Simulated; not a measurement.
# Lu2Zn4, PBE: a self-consistent calculation at fixed positions

Program: an electronic-structure code (development build), plane waves with its own PAW datasets. The cell is a known structure type with other elements put in, at an estimated volume. It was generated, and needn't be a real material.

## Input

Lengths are in Å, energies in eV and positions fractional. Keys for the starting density, mixing and convergence are left out.

```yaml
crystal:
  lattice:
    - [0.0, 3.873, 3.873]
    - [3.873, 0.0, 3.873]
    - [3.873, 3.873, 0.0]
  atoms:
    - { symbol: Lu, position: [0.0, 0.0, 0.0] }
    - { symbol: Lu, position: [0.25, 0.25, 0.25] }
    - { symbol: Zn, position: [0.625, 0.625, 0.625] }
    - { symbol: Zn, position: [0.125, 0.625, 0.625] }
    - { symbol: Zn, position: [0.625, 0.625, 0.125] }
    - { symbol: Zn, position: [0.625, 0.125, 0.625] }
kpoints:
  mp_grid: { grid: [4, 4, 4], shift: [0.0, 0.0, 0.0] }
magnetization:
  spin_polarized: false
scf:
  occupations: { method: fermi_dirac }
  lower_state_search: "off"
hamiltonian:
  pseudopotentials: { kind: paw }
  xc: pbe
basis:
  ecutwfc: 420
```

## Result

- Free energy: -42742.7638 eV per cell, -7123.7940 eV per atom (its zero depends on the PAW datasets)
- Energy extrapolated to zero smearing: -42742.6841 eV per cell
- Valence electrons: 98
- k-points at the start of the run: 8
- Spin: not polarised

Electrons near each atom are the smooth valence density's integral over a sphere (radii in Å: Lu 1.40, Zn 1.40). The spheres may overlap, only waves up to 11 Å⁻¹ are summed, and the values aren't ionic charges.

| Atom | Electrons |
|---|---|
| Lu 1 | 22.80 |
| Lu 2 | 22.80 |
| Zn 3 | 11.31 |
| Zn 4 | 11.31 |
| Zn 5 | 11.31 |
| Zn 6 | 11.31 |

Long-wave Fourier components of the smooth valence density, as its integral over the cell times exp(-iG·r), in electrons:

| h k l | d, Å | Re | Im |
|---|---|---|---|
| 0 0 1 | 4.472 | 6.35 | -6.35 |
| 0 1 0 | 4.472 | 6.35 | -6.35 |
| 1 0 0 | 4.472 | 6.35 | -6.35 |
| 1 1 1 | 4.472 | 6.35 | 6.35 |
| 0 1 -1 | 2.739 | 32.3 | 0.00 |
| 1 0 -1 | 2.739 | 32.3 | 0.00 |
| 1 1 2 | 2.739 | 32.3 | 0.00 |
| 1 2 1 | 2.739 | 32.3 | 0.00 |
| 1 -1 0 | 2.739 | 32.3 | 0.00 |
| 2 1 1 | 2.739 | 32.3 | 0.00 |
| 0 1 2 | 2.336 | 24.6 | 24.6 |
| 0 2 1 | 2.336 | 24.6 | 24.6 |
| 1 0 2 | 2.336 | 24.6 | 24.6 |
| 1 1 -1 | 2.336 | 24.6 | -24.6 |

This state isn't known to be the ground state.
